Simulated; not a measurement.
# Sb2Mn2Eu, r2SCAN: a self-consistent calculation at fixed positions

Program: an electronic-structure code (development build), plane waves with its own PAW datasets. The cell is strained, with displaced atoms. It was generated, and needn't be a real material.

## Input

Lengths are in Å, energies in eV and positions fractional. Keys for the starting density, mixing and convergence are left out.

```yaml
crystal:
  lattice:
    - [4.52677, -0.005651, -0.001835]
    - [-2.26828, 3.906454, 0.009741]
    - [-0.003075, 0.017077, 7.569296]
  atoms:
    - { symbol: Sb, position: [0.311104, 0.683139, 0.297799] }
    - { symbol: Sb, position: [0.667625, 0.384089, 0.710529] }
    - { symbol: Mn, position: [0.294912, 0.674894, 0.628626] }
    - { symbol: Mn, position: [0.658796, 0.280515, 0.389784] }
    - { symbol: Eu, position: [0.995402, 0.912041, 0.000131] }
kpoints:
  mp_grid: { grid: [5, 5, 3], shift: [0.5, 0.0, 0.5] }
magnetization:
  spin_polarized: false
scf:
  occupations: { method: cold, width: 0.0268 }
hamiltonian:
  pseudopotentials: { kind: paw }
  xc: r2scan
basis:
  ecutwfc: 500
```

## Result

- Free energy: -29576.2585 eV per cell, -5915.2517 eV per atom (its zero depends on the PAW datasets)
- Energy extrapolated to zero smearing: -29576.2574 eV per cell
- Valence electrons: 77
- k-points at the start of the run: 38
- Spin: not polarised

Electrons near each atom are the smooth valence density's integral over a sphere (radii in Å: Sb 1.40, Mn 1.40, Eu 1.40). The spheres may overlap, only waves up to 11 Å⁻¹ are summed, and the values aren't ionic charges.

| Atom | Electrons |
|---|---|
| Sb 1 | 13.32 |
| Sb 2 | 13.33 |
| Mn 3 | 14.37 |
| Mn 4 | 14.41 |
| Eu 5 | 14.63 |

Long-wave Fourier components of the smooth valence density, as its integral over the cell times exp(-iG·r), in electrons:

| h k l | d, Å | Re | Im |
|---|---|---|---|
| 0 0 1 | 7.569 | -12.8 | 1.38 |
| 1 -1 0 | 3.920 | -17.0 | -8.80 |
| 1 0 0 | 3.912 | -7.45 | -1.74 |
| 0 1 0 | 3.904 | -10.1 | 7.74 |
| 0 0 2 | 3.785 | -4.99 | 0.75 |
| 1 -1 -1 | 3.485 | 18.1 | -8.30 |
| 1 0 1 | 3.477 | 16.6 | 1.54 |
| 1 -1 1 | 3.477 | 29.5 | -0.64 |
| 0 1 1 | 3.476 | 18.0 | 0.54 |
| 1 0 -1 | 3.473 | 23.2 | 0.67 |
| 0 1 -1 | 3.463 | 16.6 | 11.9 |
| 1 -1 -2 | 2.727 | 6.71 | -1.55 |
| 0 1 2 | 2.723 | 26.7 | 4.64 |
| 1 0 2 | 2.722 | 4.28 | -0.11 |

This state isn't known to be the ground state.
